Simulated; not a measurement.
# O12Ti4Co4, PBE +U: a self-consistent calculation at fixed positions

Program: an electronic-structure code (development build), plane waves with its own PAW datasets. The cell matches entry 2310633 of the Crystallography Open Database, at 0.988 times its volume per atom.

## Input

Lengths are in Å, energies in eV and positions fractional. Keys for the starting density, mixing and convergence are left out.

```yaml
crystal:
  lattice:
    - [10.92603475, 0.0, 0.0]
    - [3.1334607, 4.47504055, 0.0]
    - [3.1334607, 1.63117575, 4.16716686]
  atoms:
    - { symbol: O, position: [0.279, 0.956, 0.221] }
    - { symbol: O, position: [0.779, 0.956, 0.221] }
    - { symbol: O, position: [0.1105, 0.558, 0.956] }
    - { symbol: O, position: [0.6105, 0.558, 0.956] }
    - { symbol: O, position: [0.478, 0.221, 0.558] }
    - { symbol: O, position: [0.978, 0.221, 0.558] }
    - { symbol: O, position: [0.221, 0.044, 0.779] }
    - { symbol: O, position: [0.721, 0.044, 0.779] }
    - { symbol: O, position: [0.3895, 0.442, 0.044] }
    - { symbol: O, position: [0.8895, 0.442, 0.044] }
    - { symbol: O, position: [0.022, 0.779, 0.442] }
    - { symbol: O, position: [0.522, 0.779, 0.442] }
    - { symbol: Ti, position: [0.07325, 0.1465, 0.1465] }
    - { symbol: Ti, position: [0.57325, 0.1465, 0.1465] }
    - { symbol: Ti, position: [0.42675, 0.8535, 0.8535] }
    - { symbol: Ti, position: [0.92675, 0.8535, 0.8535] }
    - { symbol: Co, position: [0.17745, 0.3549, 0.3549] }
    - { symbol: Co, position: [0.67745, 0.3549, 0.3549] }
    - { symbol: Co, position: [0.32255, 0.6451, 0.6451] }
    - { symbol: Co, position: [0.82255, 0.6451, 0.6451] }
kpoints:
  mp_grid: { grid: [2, 4, 4], shift: [0.0, 0.0, 0.0] }
magnetization:
  spin_polarized: true
scf:
  occupations: { method: fermi_dirac, width: 0.0354 }
hamiltonian:
  pseudopotentials: { kind: paw }
  xc: pbe
  hubbard:
    projectors: all-electron-ortho-atomic
    sites:
      - { species: Co, l: d, u_eff: 2.32 }
      - { species: Ti, l: d, u_eff: 6.37 }
basis:
  ecutwfc: 420
```

## Result

- Free energy: -37300.5140 eV per cell, -1865.0257 eV per atom (its zero depends on the PAW datasets)
- Energy extrapolated to zero smearing: -37300.5140 eV per cell
- Valence electrons: 188
- k-points at the start of the run: 20
- Spin: collinear
- Total spin moment of the cell: about 12.0 μB

Electrons near each atom are the smooth valence density's integral over a sphere (radii in Å: O 0.95, Ti 1.40, Co 1.39). The spheres may overlap, only waves up to 11 Å⁻¹ are summed, and the values aren't ionic charges. The spin moments are the program's own, from other spheres that don't overlap.

| Atom | Electrons | Spin moment, μB |
|---|---|---|
| O 1 | 5.81 | 0.06 |
| O 2 | 5.81 | 0.06 |
| O 3 | 5.81 | 0.06 |
| O 4 | 5.81 | 0.06 |
| O 5 | 5.81 | 0.06 |
| O 6 | 5.81 | 0.06 |
| O 7 | 5.81 | 0.06 |
| O 8 | 5.81 | 0.06 |
| O 9 | 5.81 | 0.06 |
| O 10 | 5.81 | 0.06 |
| O 11 | 5.81 | 0.06 |
| O 12 | 5.81 | 0.06 |
| Ti 13 | 12.07 | 0.06 |
| Ti 14 | 12.07 | 0.06 |
| Ti 15 | 12.07 | 0.06 |
| Ti 16 | 12.07 | 0.06 |
| Co 17 | 16.45 | 2.53 |
| Co 18 | 16.45 | 2.53 |
| Co 19 | 16.45 | 2.53 |
| Co 20 | 16.45 | 2.53 |

Long-wave Fourier components of the smooth valence density, as its integral over the cell times exp(-iG·r), in electrons:

| h k l | d, Å | Re | Im |
|---|---|---|---|
| 2 1 1 | 4.622 | 13.4 | 0.00 |
| 0 0 1 | 4.167 | -9.14 | 0.00 |
| 0 1 0 | 4.167 | -9.14 | 0.00 |
| 2 0 0 | 4.167 | -9.14 | 0.00 |
| 0 1 1 | 3.696 | -29.8 | 0.00 |
| 2 1 0 | 3.696 | -29.8 | 0.00 |
| 2 0 1 | 3.696 | -29.8 | 0.00 |
| 2 1 2 | 2.716 | -58.2 | 0.00 |
| 2 2 1 | 2.716 | -58.2 | 0.00 |
| 4 1 1 | 2.716 | -58.3 | 0.00 |
| 2 0 -1 | 2.522 | 47.1 | 0.00 |
| 0 1 -1 | 2.522 | 47.1 | 0.00 |
| 2 -1 0 | 2.522 | 47.1 | 0.00 |
| 2 2 2 | 2.341 | 2.06 | 0.00 |

This state isn't known to be the ground state.
